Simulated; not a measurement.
# FeBr2, a composed functional: a self-consistent calculation at fixed positions

Program: an electronic-structure code (development build), plane waves with its own PAW datasets. The cell is a known structure type with other elements put in, then strained and with its atoms displaced. It was generated, and needn't be a real material.

## Input

Lengths are in Å, energies in eV and positions fractional. Keys for the starting density, mixing and convergence are left out.

```yaml
crystal:
  lattice:
    - [1.890744, 3.238784, 0.084744]
    - [-1.803702, 3.18853, 0.057886]
    - [0.044875, 0.137586, 6.249287]
  atoms:
    - { symbol: Fe, position: [0.027374, 0.99118, 0.999083] }
    - { symbol: Br, position: [0.354663, 0.324742, 0.247114] }
    - { symbol: Br, position: [0.687494, 0.68902, 0.764202] }
kpoints:
  mp_grid: { grid: [6, 6, 3], shift: [0.5, 0.0, 0.0] }
magnetization:
  spin_polarized: false
scf:
  occupations: { method: fermi_dirac, width: 0.0584 }
  lower_state_search: "off"
hamiltonian:
  pseudopotentials: { kind: paw }
  xc: { exchange: { rpbe: 0.36, b88: 0.64 }, correlation: pbe }
basis:
  ecutwfc: 420
```

## Result

- Free energy: -10072.7835 eV per cell, -3357.5945 eV per atom (its zero depends on the PAW datasets)
- Energy extrapolated to zero smearing: -10072.7796 eV per cell
- Valence electrons: 30
- k-points at the start of the run: 54
- Spin: not polarised

Electrons near each atom are the smooth valence density's integral over a sphere (radii in Å: Fe 1.40, Br 1.40). The spheres may overlap, only waves up to 11 Å⁻¹ are summed, and the values aren't ionic charges.

| Atom | Electrons |
|---|---|
| Fe 1 | 15.27 |
| Br 2 | 6.04 |
| Br 3 | 6.05 |

Long-wave Fourier components of the smooth valence density, as the integral over the cell of the density times exp(-iG·r), in electrons:

| h k l | d, Å | Re | Im |
|---|---|---|---|
| 0 0 1 | 6.244 | 15.2 | 0.05 |
| 1 0 0 | 3.239 | 8.50 | -1.61 |
| 1 1 0 | 3.210 | 8.12 | -0.73 |
| 0 1 0 | 3.165 | 9.15 | 0.77 |
| 0 0 2 | 3.122 | 5.66 | 0.58 |
| 1 0 1 | 2.916 | 6.35 | -1.06 |
| 1 1 1 | 2.908 | 15.2 | -2.09 |
| 1 0 -1 | 2.836 | 15.0 | -2.37 |
| 0 1 1 | 2.835 | 6.31 | 1.07 |
| 0 1 -1 | 2.812 | 15.3 | 0.51 |
| 1 1 -1 | 2.805 | 6.74 | -0.75 |
| 1 1 2 | 2.289 | 11.2 | -1.43 |
| 1 0 2 | 2.287 | 10.5 | -1.74 |
| 0 1 2 | 2.234 | 10.1 | 0.55 |

This state isn't known to be the ground state. Spin polarisation was switched off, and a magnetic state may lie much lower.
